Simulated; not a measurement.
# Cr2, LDA: a self-consistent calculation at fixed positions

Program: an electronic-structure code (development build), plane waves with its own PAW datasets. The cell is a known structure type with other elements put in, at an estimated volume. It was generated, and needn't be a real material.

## Input

Lengths are in Å, energies in eV and positions fractional. Keys for the starting density, mixing and convergence are left out.

```yaml
crystal:
  lattice:
    - [2.6827781, 0.0, 0.0]
    - [-1.34138905, 2.32335398, 0.0]
    - [0.0, 0.0, 4.34610051]
  atoms:
    - { symbol: Cr, position: [0.333333333, 0.666666667, 0.25], spin: 1.67, spin_axis: [-0.60756, -0.57319, -0.54984] }
    - { symbol: Cr, position: [0.666666667, 0.333333333, 0.75], spin: 1.67, spin_axis: [0.73262, -0.64106, -0.22872] }
kpoints:
  mp_grid: { grid: [8, 8, 4], shift: [0.0, 0.0, 0.5] }
magnetization:
  noncollinear: true
  spin_orbit: false
scf:
  occupations: { method: gaussian, width: 0.1838 }
hamiltonian:
  pseudopotentials: { kind: paw }
  xc: lda
basis:
  ecutwfc: 420
```

## Result

The moments were held by a constraint that the input above leaves out: spin_locking {"lock_directions": true}.

- Free energy: -6644.5887 eV per cell, -3322.2944 eV per atom (its zero depends on the PAW datasets)
- Energy extrapolated to zero smearing: -6644.5442 eV per cell
- Valence electrons: 28
- k-points at the start of the run: 20
- Spin: spinor wavefunctions, with every site's spin moment under 0.01 μB

Electrons near each atom are the smooth valence density's integral over a sphere (radii in Å: Cr 1.40). The spheres may overlap, only waves up to 11 Å⁻¹ are summed, and the values aren't ionic charges.

| Atom | Electrons |
|---|---|
| Cr 1 | 13.53 |
| Cr 2 | 13.53 |

Long-wave Fourier components of the smooth valence density, as its integral over the cell times exp(-iG·r), in electrons:

| h k l | d, Å | Re | Im |
|---|---|---|---|
| 1 0 0 | 2.323 | -7.64 | 0.00 |
| 1 -1 0 | 2.323 | -7.64 | 0.00 |
| 0 1 0 | 2.323 | -7.64 | 0.00 |
| 0 0 2 | 2.173 | -14.3 | 0.00 |
| 1 0 1 | 2.049 | -11.6 | 0.00 |
| 1 0 -1 | 2.049 | 11.6 | 0.00 |
| 1 -1 1 | 2.049 | 11.6 | 0.00 |
| 1 -1 -1 | 2.049 | -11.6 | 0.00 |
| 0 1 1 | 2.049 | 11.6 | 0.00 |
| 0 1 -1 | 2.049 | -11.6 | 0.00 |
| 0 1 2 | 1.587 | 4.89 | 0.00 |
| 0 1 -2 | 1.587 | 4.89 | 0.00 |
| 1 0 2 | 1.587 | 4.89 | 0.00 |
| 1 0 -2 | 1.587 | 4.89 | 0.00 |
